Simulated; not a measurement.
# Ge2H2Cs, a composed functional: a self-consistent calculation at fixed positions

Program: an electronic-structure code (development build), plane waves with its own PAW datasets. The cell is a known structure type with other elements put in, then strained and with its atoms displaced. It was generated, and needn't be a real material.

## Input

Lengths are in Å, energies in eV and positions fractional. Keys for the starting density, mixing and convergence are left out.

```yaml
crystal:
  lattice:
    - [2.379779, 4.158488, -0.057714]
    - [-2.28634, 4.104541, -0.090957]
    - [0.035557, -0.09181, 5.025555]
  atoms:
    - { symbol: Ge, position: [0.345987, 0.298604, 0.469411] }
    - { symbol: Ge, position: [0.633888, 0.638317, 0.527347] }
    - { symbol: H, position: [0.390306, 0.262973, 0.111013] }
    - { symbol: H, position: [0.693917, 0.682578, 0.905123] }
    - { symbol: Cs, position: [0.045994, 0.001153, 0.057449] }
kpoints:
  mp_grid: { grid: [5, 5, 4], shift: [0.5, 0.5, 0.5] }
magnetization:
  spin_polarized: false
scf:
  occupations: { method: fermi_dirac }
  lower_state_search: "off"
hamiltonian:
  pseudopotentials: { kind: paw }
  xc: { exchange: r2scan, correlation: pbe }
basis:
  ecutwfc: 500
```

## Result

- Free energy: -14321.2566 eV per cell, -2864.2513 eV per atom (its zero depends on the PAW datasets)
- Energy extrapolated to zero smearing: -14321.2315 eV per cell
- Valence electrons: 39
- k-points at the start of the run: 50
- Spin: not polarised

Electrons near each atom are the smooth valence density's integral over a sphere (radii in Å: Ge 1.40, H 0.66, Cs 1.40). The spheres may overlap, only waves up to 11 Å⁻¹ are summed, and the values aren't ionic charges.

| Atom | Electrons |
|---|---|
| Ge 1 | 12.84 |
| Ge 2 | 12.78 |
| H 3 | 0.63 |
| H 4 | 0.60 |
| Cs 5 | 6.76 |

Long-wave Fourier components of the smooth valence density, as its integral over the cell times exp(-iG·r), in electrons:

| h k l | d, Å | Re | Im |
|---|---|---|---|
| 0 0 1 | 5.023 | -16.7 | -2.38 |
| 1 1 0 | 4.129 | -4.95 | -3.59 |
| 1 0 0 | 4.103 | -10.1 | -1.98 |
| 0 1 0 | 4.022 | -6.24 | -2.21 |
| 1 1 -1 | 3.248 | 6.31 | 1.37 |
| 0 1 -1 | 3.187 | 16.1 | 3.65 |
| 1 0 -1 | 3.185 | 18.3 | 1.04 |
| 1 0 1 | 3.169 | 10.6 | -0.87 |
| 1 1 1 | 3.134 | 13.0 | 0.97 |
| 0 1 1 | 3.094 | 7.92 | 0.04 |
| 0 0 2 | 2.511 | 17.9 | -0.91 |
| 2 1 0 | 2.395 | 17.6 | 3.87 |
| 1 2 0 | 2.347 | 17.0 | 6.88 |
| 1 -1 0 | 2.332 | 18.2 | -3.00 |

This state isn't known to be the ground state.
